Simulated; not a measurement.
# Se4Rh2Ni, PBE: a self-consistent calculation at fixed positions

Program: an electronic-structure code (development build), plane waves with its own PAW datasets. The cell is disordered. It was generated, and needn't be a real material.

## Input

Lengths are in Å, energies in eV and positions fractional. Keys for the starting density, mixing and convergence are left out.

```yaml
crystal:
  lattice:
    - [6.682983, 0.093219, -0.453535]
    - [0.546762, 5.253906, 0.007106]
    - [-0.109953, 0.120871, 3.841251]
  atoms:
    - { symbol: Se, position: [0.809379, 0.63037, 0.628801] }
    - { symbol: Se, position: [0.646954, 0.407933, 0.125898] }
    - { symbol: Se, position: [0.894459, 0.087393, 0.529143] }
    - { symbol: Se, position: [0.304912, 0.055798, 0.489676] }
    - { symbol: Rh, position: [0.133913, 0.361874, 0.961441] }
    - { symbol: Rh, position: [0.587621, 0.924191, 0.042325] }
    - { symbol: Ni, position: [0.404366, 0.573829, 0.583542] }
kpoints:
  mp_grid: { grid: [3, 4, 5], shift: [0.0, 0.5, 0.0] }
magnetization:
  spin_polarized: false
scf:
  occupations: { method: fermi_dirac }
  lower_state_search: "off"
hamiltonian:
  pseudopotentials: { kind: paw }
  xc: pbe
basis:
  ecutwfc: 420
```

## Result

- Free energy: -40518.5780 eV per cell, -5788.3683 eV per atom (its zero depends on the PAW datasets)
- Energy extrapolated to zero smearing: -40518.4726 eV per cell
- Valence electrons: 116
- k-points at the start of the run: 30
- Spin: not polarised

Electrons near each atom are the smooth valence density's integral over a sphere (radii in Å: Se 1.40, Rh 1.40, Ni 1.38). The spheres may overlap, only waves up to 11 Å⁻¹ are summed, and the values aren't ionic charges.

| Atom | Electrons |
|---|---|
| Se 1 | 15.07 |
| Se 2 | 15.12 |
| Se 3 | 14.93 |
| Se 4 | 14.93 |
| Rh 5 | 16.00 |
| Rh 6 | 16.09 |
| Ni 7 | 17.32 |

Long-wave Fourier components of the smooth valence density, as the integral over the cell of the density times exp(-iG·r), in electrons:

| h k l | d, Å | Re | Im |
|---|---|---|---|
| 1 0 0 | 6.620 | -13.7 | 7.42 |
| 0 1 0 | 5.242 | -7.21 | -6.54 |
| 1 1 0 | 4.374 | -6.71 | -14.9 |
| 1 -1 0 | 3.888 | 13.1 | 12.4 |
| 0 0 1 | 3.824 | -12.7 | 8.85 |
| 1 0 -1 | 3.464 | -9.43 | -1.25 |
| 2 0 0 | 3.310 | -8.50 | 6.63 |
| 1 0 1 | 3.176 | -0.07 | 15.3 |
| 0 1 1 | 3.152 | -16.8 | -17.5 |
| 0 1 -1 | 3.030 | 1.41 | -0.63 |
| 2 1 0 | 2.964 | -9.55 | 8.70 |
| 1 1 -1 | 2.925 | -20.3 | 11.0 |
| 1 -1 -1 | 2.857 | -6.51 | -0.03 |
| 1 1 1 | 2.835 | -22.1 | 0.95 |

This state isn't known to be the ground state. Spin polarisation was switched off, and a magnetic state may lie much lower.
